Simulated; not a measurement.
# La4Bi3, r2SCAN: a self-consistent calculation at fixed positions

Program: an electronic-structure code (development build), plane waves with its own PAW datasets. The cell is a crystal's, with a point defect. It was generated, and needn't be a real material.

## Input

Lengths are in Å, energies in eV and positions fractional. Keys for the starting density, mixing and convergence are left out.

```yaml
crystal:
  lattice:
    - [-3.400416, 3.324644, 6.734603]
    - [3.30339, -3.335291, 6.691413]
    - [3.354532, 3.332596, -0.026918]
  atoms:
    - { symbol: La, position: [0.023792, 0.982106, 0.020781] }
    - { symbol: La, position: [0.007243, 0.49974, 0.495095] }
    - { symbol: La, position: [0.485675, 0.007036, 0.473387] }
    - { symbol: La, position: [0.518953, 0.502776, 0.98692] }
    - { symbol: Bi, position: [0.24521, 0.246965, 0.00433] }
    - { symbol: Bi, position: [0.739008, 0.260932, 0.508965] }
    - { symbol: Bi, position: [0.743439, 0.755187, 0.980011] }
kpoints:
  mp_grid: { grid: [3, 3, 4], shift: [0.5, 0.5, 0.5] }
magnetization:
  spin_polarized: false
scf:
  occupations: { method: gaussian, width: 0.0479 }
  lower_state_search: "off"
hamiltonian:
  pseudopotentials: { kind: paw }
  xc: r2scan
basis:
  ecutwfc: 500
```

## Result

- Free energy: -62298.3417 eV per cell, -8899.7631 eV per atom (its zero depends on the PAW datasets)
- Energy extrapolated to zero smearing: -62298.3396 eV per cell
- Valence electrons: 89
- k-points at the start of the run: 18
- Spin: not polarised

Electrons near each atom are the smooth valence density's integral over a sphere (radii in Å: La 1.40, Bi 1.40). The spheres may overlap, only waves up to 11 Å⁻¹ are summed, and the values aren't ionic charges.

| Atom | Electrons |
|---|---|
| La 1 | 8.04 |
| La 2 | 8.08 |
| La 3 | 8.10 |
| La 4 | 8.10 |
| Bi 5 | 13.07 |
| Bi 6 | 13.02 |
| Bi 7 | 13.04 |

Long-wave Fourier components of the smooth valence density, as its integral over the cell times exp(-iG·r), in electrons:

| h k l | d, Å | Re | Im |
|---|---|---|---|
| 1 0 0 | 7.760 | -1.11 | 12.0 |
| 0 1 0 | 7.694 | -0.31 | -12.7 |
| 1 1 0 | 6.713 | -13.2 | -2.28 |
| 0 0 1 | 4.728 | 11.3 | 0.09 |
| 1 -1 0 | 4.725 | 11.2 | -3.69 |
| 1 0 -1 | 4.059 | 2.89 | -9.20 |
| 2 1 0 | 4.059 | -1.00 | 12.0 |
| 0 1 -1 | 4.031 | 2.21 | 13.2 |
| 1 2 0 | 4.030 | -1.66 | -9.14 |
| 0 1 1 | 4.026 | 0.25 | 9.12 |
| 1 0 1 | 4.017 | -2.00 | -10.2 |
| 1 1 -1 | 3.886 | -7.98 | -1.99 |
| 2 0 0 | 3.880 | -8.29 | -5.33 |
| 0 2 0 | 3.847 | -7.96 | 2.21 |

This state isn't known to be the ground state.
